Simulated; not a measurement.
# Dy3In3Pt3, r2SCAN: a self-consistent calculation at fixed positions

Program: an electronic-structure code (development build), plane waves with its own PAW datasets. The cell is a crystal's, with a point defect. It was generated, and needn't be a real material.

## Input

Lengths are in Å, energies in eV and positions fractional. Keys for the starting density, mixing and convergence are left out.

```yaml
crystal:
  lattice:
    - [3.729283, 6.449251, 0.009169]
    - [-3.73294, 6.451362, 0.018493]
    - [-0.004866, 0.008335, 3.871119]
  atoms:
    - { symbol: Dy, position: [0.605946, 0.413862, 0.479146] }
    - { symbol: Dy, position: [0.389631, 0.009434, 0.483173] }
    - { symbol: In, position: [0.010585, 0.595033, 0.479787] }
    - { symbol: Dy, position: [0.282719, 0.725993, 0.983105] }
    - { symbol: In, position: [0.739432, 0.014737, 0.97338] }
    - { symbol: In, position: [0.012756, 0.231691, 0.990086] }
    - { symbol: Pt, position: [0.997413, 0.988195, 0.466749] }
    - { symbol: Pt, position: [0.332409, 0.349471, 0.967202] }
    - { symbol: Pt, position: [0.655079, 0.666851, 0.998471] }
kpoints:
  mp_grid: { grid: [3, 3, 5], shift: [0.5, 0.0, 0.0] }
magnetization:
  spin_polarized: false
scf:
  occupations: { method: methfessel_paxton, width: 0.0133 }
hamiltonian:
  pseudopotentials: { kind: paw }
  xc: r2scan
basis:
  ecutwfc: 500
```

## Result

- Free energy: -86292.6483 eV per cell, -9588.0720 eV per atom (its zero depends on the PAW datasets)
- Energy extrapolated to zero smearing: -86292.6483 eV per cell
- Valence electrons: 153
- k-points at the start of the run: 23
- Spin: not polarised

Electrons near each atom are the smooth valence density's integral over a sphere (radii in Å: Dy 1.40, In 1.40, Pt 1.40). The spheres may overlap, only waves up to 11 Å⁻¹ are summed, and the values aren't ionic charges.

| Atom | Electrons |
|---|---|
| Dy 1 | 17.98 |
| Dy 2 | 17.91 |
| In 3 | 11.43 |
| Dy 4 | 18.25 |
| In 5 | 11.65 |
| In 6 | 11.67 |
| Pt 7 | 17.30 |
| Pt 8 | 17.14 |
| Pt 9 | 17.15 |

Long-wave Fourier components of the smooth valence density, as the integral over the cell of the density times exp(-iG·r), in electrons:

| h k l | d, Å | Re | Im |
|---|---|---|---|
| 0 1 0 | 6.461 | 1.63 | 3.50 |
| 1 0 0 | 6.458 | -10.3 | -8.50 |
| 1 1 0 | 6.450 | 15.1 | -5.10 |
| 0 0 1 | 3.871 | 7.81 | -0.89 |
| 1 -1 0 | 3.731 | 12.4 | -3.68 |
| 1 2 0 | 3.727 | 6.61 | 0.22 |
| 2 1 0 | 3.725 | 12.2 | 9.08 |
| 0 1 1 | 3.327 | -11.7 | 5.67 |
| 1 1 1 | 3.325 | -6.84 | 0.75 |
| 1 0 -1 | 3.320 | -8.87 | -3.16 |
| 1 0 1 | 3.320 | -4.35 | -7.53 |
| 0 1 -1 | 3.314 | -13.4 | 9.26 |
| 1 1 -1 | 3.313 | -0.61 | 4.40 |
| 0 2 0 | 3.231 | 11.8 | -1.84 |

This state isn't known to be the ground state. Spin polarisation was switched off, and a magnetic state may lie much lower.
